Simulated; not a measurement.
# SmNb, PBE: a self-consistent calculation at fixed positions

Program: an electronic-structure code (development build), plane waves with its own PAW datasets. The cell is a known structure type with other elements put in, then strained and with its atoms displaced. It was generated, and needn't be a real material.

## Input

Lengths are in Å, energies in eV and positions fractional. Keys for the starting density, mixing and convergence are left out.

```yaml
crystal:
  lattice:
    - [3.868488, 0.000744, 0.000786]
    - [0.000744, 3.869948, -0.003083]
    - [0.000786, -0.003083, 3.87063]
  atoms:
    - { symbol: Sm, position: [0.553455, 0.477386, 0.462309] }
    - { symbol: Nb, position: [0.011682, 0.012718, 0.997829] }
kpoints:
  mp_grid: { grid: [5, 5, 5], shift: [0.0, 0.0, 0.0] }
magnetization:
  spin_polarized: false
scf:
  occupations: { method: fermi_dirac }
  lower_state_search: "off"
hamiltonian:
  pseudopotentials: { kind: paw }
  xc: pbe
basis:
  ecutwfc: 420
```

## Result

- Free energy: -12790.8441 eV per cell, -6395.4220 eV per atom (its zero depends on the PAW datasets)
- Energy extrapolated to zero smearing: -12790.4639 eV per cell
- Valence electrons: 29
- k-points at the start of the run: 63
- Spin: not polarised

Electrons near each atom are the smooth valence density's integral over a sphere (radii in Å: Sm 1.40, Nb 1.40). The spheres may overlap, only waves up to 11 Å⁻¹ are summed, and the values aren't ionic charges.

| Atom | Electrons |
|---|---|
| Sm 1 | 13.71 |
| Nb 2 | 11.04 |

Long-wave Fourier components of the smooth valence density, as its integral over the cell times exp(-iG·r), in electrons:

| h k l | d, Å | Re | Im |
|---|---|---|---|
| 0 0 1 | 3.871 | -1.83 | -2.41 |
| 0 1 0 | 3.870 | -2.05 | -2.21 |
| 1 0 0 | 3.869 | -1.55 | 2.92 |
| 0 1 -1 | 2.739 | 13.8 | -1.30 |
| 1 0 1 | 2.737 | 13.8 | -1.13 |
| 1 1 0 | 2.736 | 13.6 | -2.43 |
| 1 0 -1 | 2.736 | 12.5 | -4.77 |
| 1 -1 0 | 2.735 | 12.9 | -3.57 |
| 0 1 1 | 2.735 | 13.3 | 2.50 |
| 1 -1 1 | 2.235 | -1.41 | 1.55 |
| 1 1 -1 | 2.235 | -1.09 | 1.80 |
| 1 1 1 | 2.234 | -1.63 | -0.89 |
| 1 -1 -1 | 2.232 | -0.11 | 3.96 |
| 0 0 2 | 1.935 | 7.80 | 2.31 |

This state isn't known to be the ground state.
